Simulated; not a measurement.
# Pr2Se6Yb2, PBE: a self-consistent calculation at fixed positions

Program: an electronic-structure code (development build), plane waves with its own PAW datasets. The cell matches entry 1532901 of the Crystallography Open Database, at 0.974 times its volume per atom.

## Input

Lengths are in Å, energies in eV and positions fractional. Keys for the starting density, mixing and convergence are left out.

```yaml
crystal:
  lattice:
    - [1.98996407, 6.46916741, 0.0]
    - [1.98996407, -6.46916741, 0.0]
    - [0.0, 0.0, -9.78131372]
  atoms:
    - { symbol: Pr, position: [0.74829, 0.25171, 0.75], spin: 2.0 }
    - { symbol: Pr, position: [0.25171, 0.74829, 0.25], spin: -2.0 }
    - { symbol: Se, position: [0.35599, 0.64401, 0.93736] }
    - { symbol: Se, position: [0.64401, 0.35599, 0.43736] }
    - { symbol: Se, position: [0.64401, 0.35599, 0.06264] }
    - { symbol: Se, position: [0.35599, 0.64401, 0.56264] }
    - { symbol: Yb, position: [0.0, 0.0, 0.0], spin: 1.0 }
    - { symbol: Yb, position: [0.0, 0.0, 0.5], spin: -1.0 }
    - { symbol: Se, position: [0.08671, 0.91329, 0.75] }
    - { symbol: Se, position: [0.91329, 0.08671, 0.25] }
kpoints:
  mp_grid: { grid: [5, 5, 2], shift: [0.0, 0.0, 0.5] }
magnetization:
  spin_polarized: true
scf:
  occupations: { method: fermi_dirac }
hamiltonian:
  pseudopotentials: { kind: paw }
  xc: pbe
basis:
  ecutwfc: 420
```

## Result

- Free energy: -74290.8745 eV per cell, -7429.0874 eV per atom (its zero depends on the PAW datasets)
- Energy extrapolated to zero smearing: -74290.5519 eV per cell
- Valence electrons: 170
- k-points at the start of the run: 15
- Spin: collinear
- Total spin moment of the cell: about 0.0 μB

Electrons near each atom are the smooth valence density's integral over a sphere (radii in Å: Pr 1.40, Se 1.40, Yb 1.40). The spheres may overlap, only waves up to 11 Å⁻¹ are summed, and the values aren't ionic charges. The spin moments are the program's own, from other spheres that don't overlap.

| Atom | Electrons | Spin moment, μB |
|---|---|---|
| Pr 1 | 10.35 | 1.88 |
| Pr 2 | 10.35 | -1.88 |
| Se 3 | 15.11 | -0.01 |
| Se 4 | 15.11 | 0.01 |
| Se 5 | 15.11 | 0.03 |
| Se 6 | 15.11 | -0.03 |
| Yb 7 | 22.11 | 0.30 |
| Yb 8 | 22.11 | -0.30 |
| Se 9 | 15.19 | -0.04 |
| Se 10 | 15.19 | 0.04 |

Long-wave Fourier components of the smooth valence density, as its integral over the cell times exp(-iG·r), in electrons:

| h k l | d, Å | Re | Im |
|---|---|---|---|
| 1 -1 0 | 6.469 | 22.1 | 0.00 |
| 1 -1 1 | 5.396 | 4.44 | 0.00 |
| 1 -1 -1 | 5.396 | -4.44 | 0.00 |
| 0 0 2 | 4.891 | 33.6 | 0.00 |
| 1 -1 2 | 3.901 | 32.3 | 0.00 |
| 1 -1 -2 | 3.901 | 32.3 | 0.00 |
| 0 1 0 | 3.804 | 27.2 | 0.00 |
| 1 0 0 | 3.804 | 27.2 | 0.00 |
| 0 1 1 | 3.545 | -13.4 | 0.00 |
| 0 1 -1 | 3.545 | 13.4 | 0.00 |
| 1 0 1 | 3.545 | 13.4 | 0.00 |
| 1 0 -1 | 3.545 | -13.4 | 0.00 |
| 2 -2 0 | 3.235 | -7.24 | 0.00 |
| 2 -2 1 | 3.071 | 25.5 | 0.00 |

This state isn't known to be the ground state. An open f shell has many self-consistent states, and a run often ends in a higher one.
